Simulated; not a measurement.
# Y2Ir4, PBE: a self-consistent calculation at fixed positions

Program: an electronic-structure code (development build), plane waves with its own PAW datasets. The cell is a slab in vacuum. It was generated, and needn't be a real material.

## Input

Lengths are in Å, energies in eV and positions fractional. Keys for the starting density, mixing and convergence are left out.

```yaml
crystal:
  lattice:
    - [5.382896, 0.0, 0.0]
    - [2.699313, 4.672837, 0.0]
    - [0.0, 0.0, 13.009608]
  atoms:
    - { symbol: "Y", position: [0.069894, 0.049033, 0.067665] }
    - { symbol: "Y", position: [0.393219, 0.44594, 0.156521] }
    - { symbol: Ir, position: [0.889008, 0.918489, 0.260904] }
    - { symbol: Ir, position: [0.739909, 0.721461, 0.113892] }
    - { symbol: Ir, position: [0.939011, 0.41058, 0.264562] }
    - { symbol: Ir, position: [0.402834, 0.93548, 0.283887] }
kpoints:
  mp_grid: { grid: [4, 4, 1], shift: [0.0, 0.0, 0.0] }
magnetization:
  spin_polarized: false
scf:
  occupations: { method: fermi_dirac }
  lower_state_search: "off"
hamiltonian:
  pseudopotentials: { kind: paw }
  xc: pbe
basis:
  ecutwfc: 420
```

## Result

- Free energy: -55436.1792 eV per cell, -9239.3632 eV per atom (its zero depends on the PAW datasets)
- Energy extrapolated to zero smearing: -55436.0728 eV per cell
- Valence electrons: 90
- k-points at the start of the run: 10
- Spin: not polarised

Electrons near each atom are the smooth valence density's integral over a sphere (radii in Å: Y 1.40, Ir 1.40). The spheres may overlap, only waves up to 11 Å⁻¹ are summed, and the values aren't ionic charges.

| Atom | Electrons |
|---|---|
| Y 1 | 8.86 |
| Y 2 | 8.93 |
| Ir 3 | 16.01 |
| Ir 4 | 16.02 |
| Ir 5 | 16.02 |
| Ir 6 | 15.85 |

Long-wave Fourier components of the smooth valence density, as its integral over the cell times exp(-iG·r), in electrons:

| h k l | d, Å | Re | Im |
|---|---|---|---|
| 0 0 1 | 13.010 | 21.5 | -72.9 |
| 0 0 2 | 6.505 | -38.8 | -19.2 |
| 0 1 0 | 4.673 | 10.1 | 13.2 |
| 1 1 0 | 4.668 | -13.7 | -11.6 |
| 1 0 0 | 4.661 | 11.7 | 11.4 |
| 0 1 1 | 4.398 | 8.31 | -2.13 |
| 0 1 -1 | 4.398 | -11.6 | 13.3 |
| 1 1 1 | 4.394 | -9.01 | 11.5 |
| 1 1 -1 | 4.394 | 7.29 | -13.5 |
| 1 0 1 | 4.388 | 11.9 | -3.88 |
| 1 0 -1 | 4.388 | -6.61 | 14.2 |
| 0 0 3 | 4.337 | 1.37 | 16.2 |
| 0 1 2 | 3.795 | 2.23 | 4.51 |
| 0 1 -2 | 3.795 | -10.9 | -9.55 |

This state isn't known to be the ground state.
